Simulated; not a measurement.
# SrSi2Cd2, r2SCAN: a self-consistent calculation at fixed positions

Program: an electronic-structure code (development build), plane waves with its own PAW datasets. The cell is a known structure type with other elements put in, at an estimated volume, with no exact symmetry. It was generated, and needn't be a real material.

## Input

Lengths are in Å, energies in eV and positions fractional. Keys for the starting density, mixing and convergence are left out.

```yaml
crystal:
  lattice:
    - [0.00482653, 4.56118632, -0.00029499]
    - [4.5593735, 0.00482653, -0.01430918]
    - [2.30034726, 2.28338214, -5.83540072]
  atoms:
    - { symbol: Sr, position: [0.003539, 0.009405, 0.015184] }
    - { symbol: Si, position: [0.370121, 0.382334, 0.237637] }
    - { symbol: Si, position: [0.627412, 0.598138, 0.785498] }
    - { symbol: Cd, position: [0.767969, 0.222228, 0.504621] }
    - { symbol: Cd, position: [0.271475, 0.76637, 0.500994] }
kpoints:
  mp_grid: { grid: [4, 4, 3], shift: [0.0, 0.0, 0.0] }
magnetization:
  spin_polarized: false
scf:
  occupations: { method: fermi_dirac }
  lower_state_search: "off"
hamiltonian:
  pseudopotentials: { kind: paw }
  xc: r2scan
basis:
  ecutwfc: 500
```

## Result

- Free energy: -21370.5743 eV per cell, -4274.1149 eV per atom (its zero depends on the PAW datasets)
- Energy extrapolated to zero smearing: -21370.5474 eV per cell
- Valence electrons: 58
- k-points at the start of the run: 26
- Spin: not polarised

Electrons near each atom are the smooth valence density's integral over a sphere (radii in Å: Sr 1.40, Si 1.40, Cd 1.40). The spheres may overlap, only waves up to 11 Å⁻¹ are summed, and the values aren't ionic charges.

| Atom | Electrons |
|---|---|
| Sr 1 | 7.98 |
| Si 2 | 3.18 |
| Si 3 | 3.13 |
| Cd 4 | 18.80 |
| Cd 5 | 18.79 |

Long-wave Fourier components of the smooth valence density, as its integral over the cell times exp(-iG·r), in electrons:

| h k l | d, Å | Re | Im |
|---|---|---|---|
| 0 0 1 | 5.828 | -26.9 | -0.17 |
| 0 1 1 | 4.255 | -1.01 | -1.03 |
| 1 0 1 | 4.248 | 2.75 | -0.52 |
| 1 0 0 | 4.247 | 3.00 | -0.12 |
| 0 1 0 | 4.237 | 7.41 | -0.43 |
| 1 1 1 | 3.228 | -20.4 | 2.08 |
| 1 -1 0 | 3.221 | -20.2 | 4.51 |
| 0 1 2 | 2.966 | 8.69 | -1.22 |
| 1 0 2 | 2.958 | 5.65 | -1.13 |
| 1 0 -1 | 2.958 | 6.41 | 0.37 |
| 0 1 -1 | 2.948 | 1.57 | 0.09 |
| 0 0 2 | 2.914 | 28.7 | -1.48 |
| 1 1 2 | 2.829 | 29.9 | -4.33 |
| 1 -1 -1 | 2.824 | 29.6 | -3.07 |

This state isn't known to be the ground state.
